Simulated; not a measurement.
# Cd2Ni6N2, PBE: a self-consistent calculation at fixed positions

Program: an electronic-structure code (development build), plane waves with its own PAW datasets. The cell is disordered. It was generated, and needn't be a real material.

## Input

Lengths are in Å, energies in eV and positions fractional. Keys for the starting density, mixing and convergence are left out.

```yaml
crystal:
  lattice:
    - [5.577074, 0.67761, -0.782089]
    - [-0.73629, 5.274368, 0.041863]
    - [0.138098, -0.564595, 3.898223]
  atoms:
    - { symbol: Cd, position: [0.500951, 0.504295, 0.289686] }
    - { symbol: Cd, position: [0.143306, 0.867, 0.673134] }
    - { symbol: Ni, position: [0.094846, 0.27195, 0.955471] }
    - { symbol: Ni, position: [0.833606, 0.144058, 0.37069] }
    - { symbol: Ni, position: [0.153022, 0.427074, 0.491933] }
    - { symbol: Ni, position: [0.540157, 0.813369, 0.935206] }
    - { symbol: Ni, position: [0.833125, 0.567845, 0.718262] }
    - { symbol: Ni, position: [0.425662, 0.07509, 0.39093] }
    - { symbol: "N", position: [0.774798, 0.92201, 0.679073] }
    - { symbol: "N", position: [0.759382, 0.343481, 0.015602] }
kpoints:
  mp_grid: { grid: [3, 4, 5], shift: [0.5, 0.5, 0.5] }
magnetization:
  spin_polarized: false
scf:
  occupations: { method: fermi_dirac }
  lower_state_search: "off"
hamiltonian:
  pseudopotentials: { kind: paw }
  xc: pbe
basis:
  ecutwfc: 420
```

## Result

- Free energy: -52306.1910 eV per cell, -5230.6191 eV per atom (its zero depends on the PAW datasets)
- Energy extrapolated to zero smearing: -52306.0139 eV per cell
- Valence electrons: 158
- k-points at the start of the run: 30
- Spin: not polarised

Electrons near each atom are the smooth valence density's integral over a sphere (radii in Å: Cd 1.40, Ni 1.38, N 1.02). The spheres may overlap, only waves up to 11 Å⁻¹ are summed, and the values aren't ionic charges.

| Atom | Electrons |
|---|---|
| Cd 1 | 19.37 |
| Cd 2 | 19.36 |
| Ni 3 | 18.31 |
| Ni 4 | 18.44 |
| Ni 5 | 18.46 |
| Ni 6 | 18.14 |
| Ni 7 | 18.58 |
| Ni 8 | 17.78 |
| N 9 | 4.84 |
| N 10 | 4.83 |

Long-wave Fourier components of the smooth valence density, as its integral over the cell times exp(-iG·r), in electrons:

| h k l | d, Å | Re | Im |
|---|---|---|---|
| 1 0 0 | 5.628 | 3.12 | -2.50 |
| 0 1 0 | 5.271 | -5.08 | -10.1 |
| 1 -1 0 | 3.918 | -1.82 | 16.3 |
| 0 0 1 | 3.873 | -20.6 | 5.50 |
| 1 1 0 | 3.780 | -12.0 | -22.5 |
| 1 0 -1 | 3.391 | -6.85 | -21.1 |
| 0 1 -1 | 3.357 | 29.0 | 7.02 |
| 1 0 1 | 3.022 | -6.28 | 35.9 |
| 1 1 -1 | 2.996 | -21.3 | -9.26 |
| 0 1 1 | 2.929 | -29.8 | 7.41 |
| 2 0 0 | 2.814 | 10.3 | -8.93 |
| 1 -1 1 | 2.783 | 25.8 | 11.6 |
| 1 -1 -1 | 2.727 | -6.32 | 19.6 |
| 0 2 0 | 2.635 | 10.9 | 7.03 |

This state isn't known to be the ground state.
